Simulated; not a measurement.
# GaV4Se8, r2SCAN: a self-consistent calculation at fixed positions

Program: an electronic-structure code (development build), plane waves with its own PAW datasets. The cell is strained, with displaced atoms. It was generated, and needn't be a real material.

## Input

Lengths are in Å, energies in eV and positions fractional. Keys for the starting density, mixing and convergence are left out.

```yaml
crystal:
  lattice:
    - [0.123759, 5.07393, 4.861168]
    - [5.181681, 0.015429, 4.969499]
    - [5.192535, 5.193115, 0.004574]
  atoms:
    - { symbol: Ga, position: [0.992009, 0.010978, 0.994321] }
    - { symbol: V, position: [0.605173, 0.589102, 0.603234] }
    - { symbol: V, position: [0.190808, 0.604905, 0.6012] }
    - { symbol: V, position: [0.60548, 0.584176, 0.184766] }
    - { symbol: V, position: [0.600098, 0.195907, 0.609445] }
    - { symbol: Se, position: [0.370783, 0.371401, 0.377248] }
    - { symbol: Se, position: [0.871948, 0.404589, 0.346671] }
    - { symbol: Se, position: [0.353952, 0.356417, 0.901761] }
    - { symbol: Se, position: [0.354544, 0.906277, 0.377164] }
    - { symbol: Se, position: [0.869114, 0.87044, 0.857689] }
    - { symbol: Se, position: [0.400344, 0.878825, 0.837522] }
    - { symbol: Se, position: [0.867349, 0.879696, 0.387811] }
    - { symbol: Se, position: [0.870898, 0.401056, 0.861234] }
kpoints:
  mp_grid: { grid: [3, 3, 3], shift: [0.0, 0.0, 0.0] }
magnetization:
  spin_polarized: false
scf:
  occupations: { method: tetrahedron }
  lower_state_search: "off"
hamiltonian:
  pseudopotentials: { kind: paw }
  xc: r2scan
basis:
  ecutwfc: 500
```

## Result

- Free energy: -59293.0698 eV per cell, -4561.0054 eV per atom (its zero depends on the PAW datasets)
- Valence electrons: 193
- k-points at the start of the run: 14
- Spin: not polarised

Electrons near each atom are the smooth valence density's integral over a sphere (radii in Å: Ga 1.40, V 1.40, Se 1.40). The spheres may overlap, only waves up to 11 Å⁻¹ are summed, and the values aren't ionic charges.

| Atom | Electrons |
|---|---|
| Ga 1 | 12.43 |
| V 2 | 12.30 |
| V 3 | 12.36 |
| V 4 | 12.44 |
| V 5 | 12.37 |
| Se 6 | 15.37 |
| Se 7 | 15.44 |
| Se 8 | 15.23 |
| Se 9 | 15.10 |
| Se 10 | 15.14 |
| Se 11 | 15.16 |
| Se 12 | 15.13 |
| Se 13 | 15.22 |

Long-wave Fourier components of the smooth valence density, as its integral over the cell times exp(-iG·r), in electrons:

| h k l | d, Å | Re | Im |
|---|---|---|---|
| 1 1 1 | 5.885 | -13.5 | -12.4 |
| 0 0 1 | 5.878 | -13.1 | 12.4 |
| 0 1 0 | 5.868 | -12.7 | 7.23 |
| 1 0 0 | 5.698 | -11.1 | 10.7 |
| 1 0 1 | 5.124 | 19.8 | 0.89 |
| 0 1 1 | 5.123 | 12.1 | 0.02 |
| 1 1 0 | 4.911 | 12.2 | 0.49 |
| 1 1 2 | 3.672 | 12.1 | 1.80 |
| 1 2 1 | 3.587 | 14.1 | 3.52 |
| 0 1 -1 | 3.583 | 12.7 | -7.83 |
| 1 -1 0 | 3.575 | 13.7 | -7.21 |
| 2 1 1 | 3.509 | 12.7 | 1.29 |
| 1 0 -1 | 3.505 | 13.7 | 3.11 |
| 1 2 2 | 3.114 | 17.8 | -9.22 |

This state isn't known to be the ground state.
